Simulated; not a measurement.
# Ag2Ti2, PBE: a self-consistent calculation at fixed positions

Program: an electronic-structure code (development build), plane waves with its own PAW datasets. The cell is a crystal's, with a point defect. It was generated, and needn't be a real material.

## Input

Lengths are in Å, energies in eV and positions fractional. Keys for the starting density, mixing and convergence are left out.

```yaml
crystal:
  lattice:
    - [5.971534, -0.005039, -0.016813]
    - [-0.00252, 2.974702, 0.010821]
    - [-0.01181, 0.015203, 4.180807]
  atoms:
    - { symbol: Ag, position: [0.009159, 0.013099, 0.991122] }
    - { symbol: Ti, position: [0.503403, 0.016549, 0.991545] }
    - { symbol: Ti, position: [0.254168, 0.502619, 0.489972] }
    - { symbol: Ag, position: [0.744764, 0.488623, 0.518919] }
kpoints:
  mp_grid: { grid: [3, 6, 4], shift: [0.0, 0.5, 0.5] }
magnetization:
  spin_polarized: false
scf:
  occupations: { method: fermi_dirac, width: 0.0962 }
  lower_state_search: "off"
hamiltonian:
  pseudopotentials: { kind: paw }
  xc: pbe
basis:
  ecutwfc: 420
```

## Result

- Free energy: -20180.0379 eV per cell, -5045.0095 eV per atom (its zero depends on the PAW datasets)
- Energy extrapolated to zero smearing: -20179.9370 eV per cell
- Valence electrons: 62
- k-points at the start of the run: 36
- Spin: not polarised

Electrons near each atom are the smooth valence density's integral over a sphere (radii in Å: Ag 1.40, Ti 1.40). The spheres may overlap, only waves up to 11 Å⁻¹ are summed, and the values aren't ionic charges.

| Atom | Electrons |
|---|---|
| Ag 1 | 18.11 |
| Ti 2 | 10.74 |
| Ti 3 | 10.73 |
| Ag 4 | 18.12 |

Long-wave Fourier components of the smooth valence density, as its integral over the cell times exp(-iG·r), in electrons:

| h k l | d, Å | Re | Im |
|---|---|---|---|
| 1 0 0 | 5.971 | 5.74 | 5.83 |
| 0 0 1 | 4.181 | 0.09 | 2.57 |
| 1 0 -1 | 3.434 | 8.56 | -6.65 |
| 1 0 1 | 3.416 | 4.33 | -6.05 |
| 2 0 0 | 2.986 | -0.05 | -2.09 |
| 0 1 0 | 2.975 | -0.05 | -2.56 |
| 1 -1 0 | 2.664 | 4.62 | -5.22 |
| 1 1 0 | 2.661 | 6.38 | -5.69 |
| 2 0 -1 | 2.436 | 32.7 | -1.13 |
| 0 1 1 | 2.432 | 32.8 | -0.80 |
| 2 0 1 | 2.423 | 32.9 | -1.05 |
| 0 1 -1 | 2.416 | 32.3 | -0.85 |
| 1 -1 -1 | 2.256 | 2.96 | 3.67 |
| 1 1 1 | 2.249 | 4.36 | 3.72 |

This state isn't known to be the ground state.
